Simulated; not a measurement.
# K4Sn4As4, PBEsol: a self-consistent calculation at fixed positions

Program: an electronic-structure code (development build), plane waves with its own PAW datasets. The cell is strained, with displaced atoms. It was generated, and needn't be a real material.

## Input

Lengths are in Å, energies in eV and positions fractional. Keys for the starting density, mixing and convergence are left out.

```yaml
crystal:
  lattice:
    - [5.987939, 3.530722, -0.074337]
    - [-1.978956, 3.501237, -0.021332]
    - [3.900646, -0.110023, 12.449119]
  atoms:
    - { symbol: K, position: [0.203019, 0.516903, 0.996253] }
    - { symbol: K, position: [0.653844, 0.020611, 0.998776] }
    - { symbol: K, position: [0.070235, 0.217574, 0.489672] }
    - { symbol: K, position: [0.588783, 0.747417, 0.513627] }
    - { symbol: Sn, position: [0.350225, 0.598639, 0.27554] }
    - { symbol: Sn, position: [0.861981, 0.125999, 0.273271] }
    - { symbol: Sn, position: [0.119814, 0.910116, 0.77193] }
    - { symbol: Sn, position: [0.6166, 0.453104, 0.790551] }
    - { symbol: As, position: [0.368311, 0.331245, 0.673264] }
    - { symbol: As, position: [0.827199, 0.8142, 0.666805] }
    - { symbol: As, position: [0.240892, 0.12166, 0.176378] }
    - { symbol: As, position: [0.723577, 0.621461, 0.17369] }
kpoints:
  mp_grid: { grid: [3, 5, 2], shift: [0.5, 0.0, 0.0] }
magnetization:
  spin_polarized: false
scf:
  occupations: { method: gaussian, width: 0.0185 }
  lower_state_search: "off"
hamiltonian:
  pseudopotentials: { kind: paw }
  xc: pbesol
basis:
  ecutwfc: 420
```

## Result

- Free energy: -49118.4534 eV per cell, -4093.2045 eV per atom (its zero depends on the PAW datasets)
- Energy extrapolated to zero smearing: -49118.4534 eV per cell
- Valence electrons: 152
- k-points at the start of the run: 16
- Spin: not polarised

Electrons near each atom are the smooth valence density's integral over a sphere (radii in Å: K 1.40, Sn 1.40, As 1.40). The spheres may overlap, only waves up to 11 Å⁻¹ are summed, and the values aren't ionic charges.

| Atom | Electrons |
|---|---|
| K 1 | 7.87 |
| K 2 | 7.89 |
| K 3 | 7.87 |
| K 4 | 7.92 |
| Sn 5 | 12.39 |
| Sn 6 | 12.30 |
| Sn 7 | 12.22 |
| Sn 8 | 12.31 |
| As 9 | 14.13 |
| As 10 | 14.11 |
| As 11 | 14.27 |
| As 12 | 14.13 |

Long-wave Fourier components of the smooth valence density, as the integral over the cell of the density times exp(-iG·r), in electrons:

| h k l | d, Å | Re | Im |
|---|---|---|---|
| 0 0 1 | 12.473 | 0.35 | -0.23 |
| 1 0 0 | 6.731 | -5.54 | 0.91 |
| 1 0 1 | 6.658 | -5.61 | -4.94 |
| 0 0 2 | 6.237 | -45.5 | -28.1 |
| 1 0 -1 | 5.389 | -0.69 | 1.05 |
| 1 0 2 | 5.277 | 2.19 | 4.42 |
| 0 0 3 | 4.158 | -1.51 | 4.74 |
| 1 0 -2 | 4.094 | -2.12 | -1.92 |
| 1 0 3 | 4.013 | -3.78 | -4.14 |
| 0 1 -1 | 3.976 | 3.18 | 0.46 |
| 0 1 0 | 3.963 | -2.24 | 1.67 |
| 0 1 -2 | 3.635 | 0.00 | 1.26 |
| 0 1 1 | 3.605 | -6.54 | -1.78 |
| 1 1 0 | 3.508 | 3.57 | -0.34 |

This state isn't known to be the ground state.
